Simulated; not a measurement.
# Rh4B2, a composed functional: a self-consistent calculation at fixed positions

Program: an electronic-structure code (development build), plane waves with its own PAW datasets. The cell is a known structure type with other elements put in, at an estimated volume. It was generated, and needn't be a real material.

## Input

Lengths are in Å, energies in eV and positions fractional. Keys for the starting density, mixing and convergence are left out.

```yaml
crystal:
  lattice:
    - [4.61428434, 0.0, 0.0]
    - [0.0, 5.0423923, 0.0]
    - [0.0, 0.0, 3.05822462]
  atoms:
    - { symbol: Rh, position: [0.25, 0.34489, 0.0] }
    - { symbol: Rh, position: [0.75, 0.65511, 0.0] }
    - { symbol: Rh, position: [0.75, 0.15511, 0.5] }
    - { symbol: Rh, position: [0.25, 0.84489, 0.5] }
    - { symbol: B, position: [0.0, 0.0, 0.0] }
    - { symbol: B, position: [0.5, 0.5, 0.5] }
kpoints:
  mp_grid: { grid: [4, 4, 6], shift: [0.5, 0.5, 0.0] }
magnetization:
  spin_polarized: false
scf:
  occupations: { method: gaussian, width: 0.0256 }
  lower_state_search: "off"
hamiltonian:
  pseudopotentials: { kind: paw }
  xc:
    exchange: { pbe: { weight: 1.0, kappa: 0.606, mu: 0.2629 } }
    correlation: lda
basis:
  ecutwfc: 420
```

## Result

- Free energy: -26233.7446 eV per cell, -4372.2908 eV per atom (its zero depends on the PAW datasets)
- Energy extrapolated to zero smearing: -26233.7436 eV per cell
- Valence electrons: 74
- k-points at the start of the run: 16
- Spin: not polarised

Electrons near each atom are the smooth valence density's integral over a sphere (radii in Å: Rh 1.40, B 1.15). The spheres may overlap, only waves up to 11 Å⁻¹ are summed, and the values aren't ionic charges.

| Atom | Electrons |
|---|---|
| Rh 1 | 16.60 |
| Rh 2 | 16.60 |
| Rh 3 | 16.60 |
| Rh 4 | 16.60 |
| B 5 | 3.55 |
| B 6 | 3.55 |

Long-wave Fourier components of the smooth valence density, as the integral over the cell of the density times exp(-iG·r), in electrons:

| h k l | d, Å | Re | Im |
|---|---|---|---|
| 1 1 0 | 3.404 | 3.32 | 0.00 |
| 1 -1 0 | 3.404 | 3.32 | 0.00 |
| 0 1 1 | 2.615 | -18.9 | 0.00 |
| 0 1 -1 | 2.615 | -18.9 | 0.00 |
| 1 0 1 | 2.549 | 2.11 | 0.00 |
| 1 0 -1 | 2.549 | 2.11 | 0.00 |
| 0 2 0 | 2.521 | -11.3 | 0.00 |
| 2 0 0 | 2.307 | -31.1 | 0.00 |
| 1 1 1 | 2.275 | -26.6 | 0.00 |
| 1 1 -1 | 2.275 | -26.6 | 0.00 |
| 1 -1 1 | 2.275 | 26.6 | 0.00 |
| 1 -1 -1 | 2.275 | 26.6 | 0.00 |
| 1 2 0 | 2.212 | 28.8 | 0.00 |
| 1 -2 0 | 2.212 | -28.8 | 0.00 |

This state isn't known to be the ground state.
